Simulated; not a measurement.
# Ba2MnTeO6, LDA +U: a self-consistent calculation at fixed positions

Program: an electronic-structure code (development build), plane waves with its own PAW datasets. The cell is strained, with displaced atoms. It was generated, and needn't be a real material.

## Input

Lengths are in Å, energies in eV and positions fractional. Keys for the starting density, mixing and convergence are left out.

```yaml
crystal:
  lattice:
    - [0.006328, 4.148234, 4.126524]
    - [4.114216, 0.009694, 4.123158]
    - [4.123289, 4.153941, 0.000621]
  atoms:
    - { symbol: Ba, position: [0.249888, 0.254465, 0.239973] }
    - { symbol: Ba, position: [0.731642, 0.773891, 0.755819] }
    - { symbol: Mn, position: [0.007204, 0.989366, 0.009129] }
    - { symbol: Te, position: [0.499326, 0.499377, 0.504617] }
    - { symbol: O, position: [0.72417, 0.266375, 0.271691] }
    - { symbol: O, position: [0.2809, 0.729325, 0.243876] }
    - { symbol: O, position: [0.264103, 0.717187, 0.738711] }
    - { symbol: O, position: [0.736843, 0.255926, 0.731553] }
    - { symbol: O, position: [0.25418, 0.267029, 0.738526] }
    - { symbol: O, position: [0.748541, 0.722917, 0.258017] }
kpoints:
  mp_grid: { grid: [4, 4, 4], shift: [0.0, 0.0, 0.0] }
magnetization:
  spin_polarized: false
scf:
  occupations: { method: tetrahedron }
hamiltonian:
  pseudopotentials: { kind: paw }
  xc: lda
  hubbard: { projectors: atomic, sites: [{ species: Mn, l: d, u_eff: 5.72 }] }
basis:
  ecutwfc: 420
```

## Result

- Free energy: -25557.6788 eV per cell, -2555.7679 eV per atom (its zero depends on the PAW datasets)
- Valence electrons: 87
- k-points at the start of the run: 36
- Spin: not polarised

Electrons near each atom are the smooth valence density's integral over a sphere (radii in Å: Ba 1.40, Mn 1.40, Te 1.40, O 0.95). The spheres may overlap, only waves up to 11 Å⁻¹ are summed, and the values aren't ionic charges.

| Atom | Electrons |
|---|---|
| Ba 1 | 7.37 |
| Ba 2 | 7.38 |
| Mn 3 | 14.19 |
| Te 4 | 15.35 |
| O 5 | 5.70 |
| O 6 | 5.67 |
| O 7 | 5.73 |
| O 8 | 5.69 |
| O 9 | 5.67 |
| O 10 | 5.68 |

Eigenvalues of the Hubbard occupation matrices (for one spin):

- Mn 3 3d: 0.15 0.18 0.64 0.99 0.99

Long-wave Fourier components of the smooth valence density, as the integral over the cell of the density times exp(-iG·r), in electrons:

| h k l | d, Å | Re | Im |
|---|---|---|---|
| 1 1 1 | 4.774 | -3.78 | -0.41 |
| 0 0 1 | 4.773 | -1.22 | -0.37 |
| 1 0 0 | 4.764 | -3.40 | -0.60 |
| 0 1 0 | 4.759 | -2.98 | 0.51 |
| 1 0 1 | 4.146 | 23.0 | -2.46 |
| 1 1 0 | 4.125 | 23.0 | 1.28 |
| 0 1 1 | 4.116 | 23.2 | 2.19 |
| 1 1 2 | 2.926 | 17.0 | -2.53 |
| 2 1 1 | 2.925 | 17.0 | -0.23 |
| 0 1 -1 | 2.923 | 16.8 | 1.75 |
| 1 -1 0 | 2.916 | 17.1 | 0.45 |
| 1 0 -1 | 2.914 | 16.7 | -0.88 |
| 1 2 1 | 2.912 | 17.2 | -1.00 |
| 2 1 2 | 2.500 | 2.31 | -0.77 |

This state isn't known to be the ground state. Spin polarisation was switched off, and a magnetic state may lie much lower.
